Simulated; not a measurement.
# Bi4Ag4, PBE: a self-consistent calculation at fixed positions

Program: an electronic-structure code (development build), plane waves with its own PAW datasets. The cell is disordered. It was generated, and needn't be a real material.

## Input

Lengths are in Å, energies in eV and positions fractional. Keys for the starting density, mixing and convergence are left out.

```yaml
crystal:
  lattice:
    - [5.524447, -0.390861, 0.237602]
    - [-0.102144, 6.183968, 0.222514]
    - [1.187009, 1.025748, 6.486135]
  atoms:
    - { symbol: Bi, position: [0.936231, 0.660678, 0.811005] }
    - { symbol: Bi, position: [0.283106, 0.957289, 0.982179] }
    - { symbol: Ag, position: [0.204653, 0.546393, 0.413978] }
    - { symbol: Ag, position: [0.514359, 0.204572, 0.269758] }
    - { symbol: Bi, position: [0.751875, 0.669802, 0.266805] }
    - { symbol: Bi, position: [0.961029, 0.052828, 0.431466] }
    - { symbol: Ag, position: [0.421095, 0.453845, 0.798944] }
    - { symbol: Ag, position: [0.833779, 0.156034, 0.862987] }
kpoints:
  mp_grid: { grid: [4, 3, 3], shift: [0.5, 0.5, 0.5] }
magnetization:
  spin_polarized: false
scf:
  occupations: { method: fermi_dirac }
  lower_state_search: "off"
hamiltonian:
  pseudopotentials: { kind: paw }
  xc: pbe
basis:
  ecutwfc: 420
```

## Result

- Free energy: -79946.4338 eV per cell, -9993.3042 eV per atom (its zero depends on the PAW datasets)
- Energy extrapolated to zero smearing: -79946.3739 eV per cell
- Valence electrons: 136
- k-points at the start of the run: 18
- Spin: not polarised

Electrons near each atom are the smooth valence density's integral over a sphere (radii in Å: Bi 1.40, Ag 1.40). The spheres may overlap, only waves up to 11 Å⁻¹ are summed, and the values aren't ionic charges.

| Atom | Electrons |
|---|---|
| Bi 1 | 12.85 |
| Bi 2 | 12.79 |
| Ag 3 | 17.98 |
| Ag 4 | 17.95 |
| Bi 5 | 12.82 |
| Bi 6 | 12.80 |
| Ag 7 | 17.91 |
| Ag 8 | 17.97 |

Long-wave Fourier components of the smooth valence density, as its integral over the cell times exp(-iG·r), in electrons:

| h k l | d, Å | Re | Im |
|---|---|---|---|
| 0 0 1 | 6.383 | 4.04 | -1.21 |
| 0 1 0 | 6.030 | -7.18 | -9.70 |
| 1 0 0 | 5.377 | 2.16 | -0.17 |
| 0 1 1 | 4.927 | 14.0 | -11.1 |
| 1 0 1 | 4.673 | -9.38 | 17.4 |
| 1 -1 0 | 4.298 | 5.85 | -3.81 |
| 0 1 -1 | 3.988 | 11.6 | 3.85 |
| 1 1 0 | 3.778 | 15.7 | 30.4 |
| 1 1 1 | 3.768 | 4.64 | 3.84 |
| 1 0 -1 | 3.715 | -7.26 | -2.85 |
| 1 -1 1 | 3.623 | -17.8 | -10.9 |
| 1 -1 -1 | 3.510 | 6.99 | -19.4 |
| 0 0 2 | 3.192 | -19.9 | 51.2 |
| 0 1 2 | 3.101 | 27.1 | 0.54 |

This state isn't known to be the ground state.
